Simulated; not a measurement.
# La4Co2Pt8, r2SCAN: a self-consistent calculation at fixed positions

Program: an electronic-structure code (development build), plane waves with its own PAW datasets. The cell is a known structure type with other elements put in, then strained and with its atoms displaced. It was generated, and needn't be a real material.

## Input

Lengths are in Å, energies in eV and positions fractional. Keys for the starting density, mixing and convergence are left out.

```yaml
crystal:
  lattice:
    - [-6.056608, -0.009573, -0.018095]
    - [-0.00957, -6.14401, 0.058475]
    - [0.025464, 3.005155, 6.938676]
  atoms:
    - { symbol: La, position: [0.006545, 0.356327, 0.708861] }
    - { symbol: La, position: [0.50824, 0.874003, 0.723146] }
    - { symbol: La, position: [0.485147, 0.127437, 0.28079] }
    - { symbol: La, position: [0.998856, 0.632452, 0.26875] }
    - { symbol: Co, position: [0.998782, 0.997681, 0.998625] }
    - { symbol: Co, position: [0.506512, 0.491493, 0.994741] }
    - { symbol: Pt, position: [0.766163, 0.754559, 0.007052] }
    - { symbol: Pt, position: [0.234596, 0.747919, 0.986606] }
    - { symbol: Pt, position: [0.25498, 0.248329, 0.986012] }
    - { symbol: Pt, position: [0.743013, 0.258785, 0.017029] }
    - { symbol: Pt, position: [0.99226, 0.155217, 0.317051] }
    - { symbol: Pt, position: [0.49642, 0.663431, 0.328452] }
    - { symbol: Pt, position: [0.481518, 0.351347, 0.683162] }
    - { symbol: Pt, position: [0.984116, 0.833027, 0.668099] }
kpoints:
  mp_grid: { grid: [3, 3, 3], shift: [0.0, 0.0, 0.0] }
magnetization:
  spin_polarized: false
scf:
  occupations: { method: fermi_dirac, width: 0.0825 }
  lower_state_search: "off"
hamiltonian:
  pseudopotentials: { kind: paw }
  xc: r2scan
basis:
  ecutwfc: 500
```

## Result

- Free energy: -135616.3078 eV per cell, -9686.8791 eV per atom (its zero depends on the PAW datasets)
- Energy extrapolated to zero smearing: -135616.1778 eV per cell
- Valence electrons: 222
- k-points at the start of the run: 14
- Spin: not polarised

Electrons near each atom are the smooth valence density's integral over a sphere (radii in Å: La 1.40, Co 1.39, Pt 1.40). The spheres may overlap, only waves up to 11 Å⁻¹ are summed, and the values aren't ionic charges.

| Atom | Electrons |
|---|---|
| La 1 | 8.43 |
| La 2 | 8.42 |
| La 3 | 8.39 |
| La 4 | 8.46 |
| Co 5 | 19.10 |
| Co 6 | 18.86 |
| Pt 7 | 17.66 |
| Pt 8 | 17.62 |
| Pt 9 | 17.61 |
| Pt 10 | 17.68 |
| Pt 11 | 17.28 |
| Pt 12 | 17.19 |
| Pt 13 | 17.30 |
| Pt 14 | 17.20 |

Long-wave Fourier components of the smooth valence density, as its integral over the cell times exp(-iG·r), in electrons:

| h k l | d, Å | Re | Im |
|---|---|---|---|
| 0 0 1 | 6.967 | 61.3 | 0.64 |
| 1 0 0 | 6.056 | 2.01 | 0.27 |
| 0 1 0 | 5.661 | -0.40 | 0.45 |
| 0 1 -1 | 5.582 | 0.17 | 0.19 |
| 1 0 -1 | 4.584 | -3.18 | 2.23 |
| 1 0 1 | 4.557 | 5.97 | -0.88 |
| 1 1 0 | 4.137 | 39.2 | 5.46 |
| 1 -1 0 | 4.135 | 44.3 | -2.86 |
| 1 1 -1 | 4.115 | 44.4 | 6.26 |
| 1 -1 1 | 4.094 | 38.9 | -2.09 |
| 0 1 1 | 3.739 | -0.78 | -3.85 |
| 0 1 -2 | 3.671 | 0.85 | 1.19 |
| 0 0 2 | 3.483 | 27.4 | 0.29 |
| 1 -1 -1 | 3.186 | -4.01 | -9.97 |

This state isn't known to be the ground state.
